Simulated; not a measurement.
# S4Pb4Mn2, a composed functional: a self-consistent calculation at fixed positions

Program: an electronic-structure code (development build), plane waves with its own PAW datasets. The cell is a known structure type with other elements put in, at an estimated volume. It was generated, and needn't be a real material.

## Input

Lengths are in Å, energies in eV and positions fractional. Keys for the starting density, mixing and convergence are left out.

```yaml
crystal:
  lattice:
    - [0.0, 0.0, 5.843595]
    - [6.608507, 0.0, 0.0]
    - [3.304253, 6.098875, -2.921797]
  atoms:
    - { symbol: S, position: [0.8996, 0.2877, 0.7992] }
    - { symbol: S, position: [0.1004, 0.7123, 0.2008] }
    - { symbol: S, position: [0.6004, 0.0869, 0.2008] }
    - { symbol: S, position: [0.3996, 0.9131, 0.7992] }
    - { symbol: Pb, position: [0.14885, 0.19605, 0.2977] }
    - { symbol: Pb, position: [0.85115, 0.80395, 0.7023] }
    - { symbol: Pb, position: [0.35115, 0.49375, 0.7023] }
    - { symbol: Pb, position: [0.64885, 0.50625, 0.2977] }
    - { symbol: Mn, position: [0.25, 0.0, 0.0] }
    - { symbol: Mn, position: [0.75, 0.0, 0.0] }
kpoints:
  mp_grid: { grid: [2, 2, 2], shift: [0, 0, 0] }
magnetization:
  spin_polarized: false
scf:
  occupations: { method: fermi_dirac }
hamiltonian:
  pseudopotentials: { kind: paw }
  xc: { exchange: pbe, correlation: pbe, exx: { coeff: 0.101 } }
basis:
  ecutwfc: 420
```

## Result

The hybrid ran on the mesh above. Its free energy and density were then corrected to a 4×3×3 mesh, by adding the change that a PBE run showed between the two meshes.

- Free energy: -59032.2691 eV per cell, -5903.2269 eV per atom (its zero depends on the PAW datasets)
- Valence electrons: 110
- k-points at the start of the run: 5
- Spin: not polarised

Electrons near each atom are the smooth valence density's integral over a sphere (radii in Å: S 1.32, Pb 1.40, Mn 1.40). The spheres may overlap, only waves up to 11 Å⁻¹ are summed, and the values aren't ionic charges.

| Atom | Electrons |
|---|---|
| S 1 | 5.37 |
| S 2 | 5.37 |
| S 3 | 5.37 |
| S 4 | 5.37 |
| Pb 5 | 11.86 |
| Pb 6 | 11.86 |
| Pb 7 | 11.86 |
| Pb 8 | 11.86 |
| Mn 9 | 14.87 |
| Mn 10 | 14.87 |

Long-wave Fourier components of the smooth valence density, as its integral over the cell times exp(-iG·r), in electrons:

| h k l | d, Å | Re | Im |
|---|---|---|---|
| 0 0 1 | 6.099 | 19.3 | 0.00 |
| 0 1 1 | 5.811 | 17.6 | 0.00 |
| 0 1 0 | 5.811 | 17.6 | 0.00 |
| 1 -1 -2 | 3.556 | -15.7 | 0.00 |
| 1 1 1 | 3.556 | -15.7 | 0.00 |
| 1 1 -1 | 3.556 | 15.7 | 0.00 |
| 1 -1 0 | 3.556 | 15.7 | 0.00 |
| 0 1 2 | 3.463 | 39.0 | 0.00 |
| 0 1 -1 | 3.463 | 39.0 | 0.00 |
| 0 2 1 | 3.304 | 1.45 | 0.00 |
| 0 0 2 | 3.049 | -12.9 | 0.00 |
| 2 0 -1 | 2.922 | 18.2 | 0.00 |
| 0 2 2 | 2.905 | 21.3 | 0.00 |
| 0 2 0 | 2.905 | 21.3 | 0.00 |

This state isn't known to be the ground state.
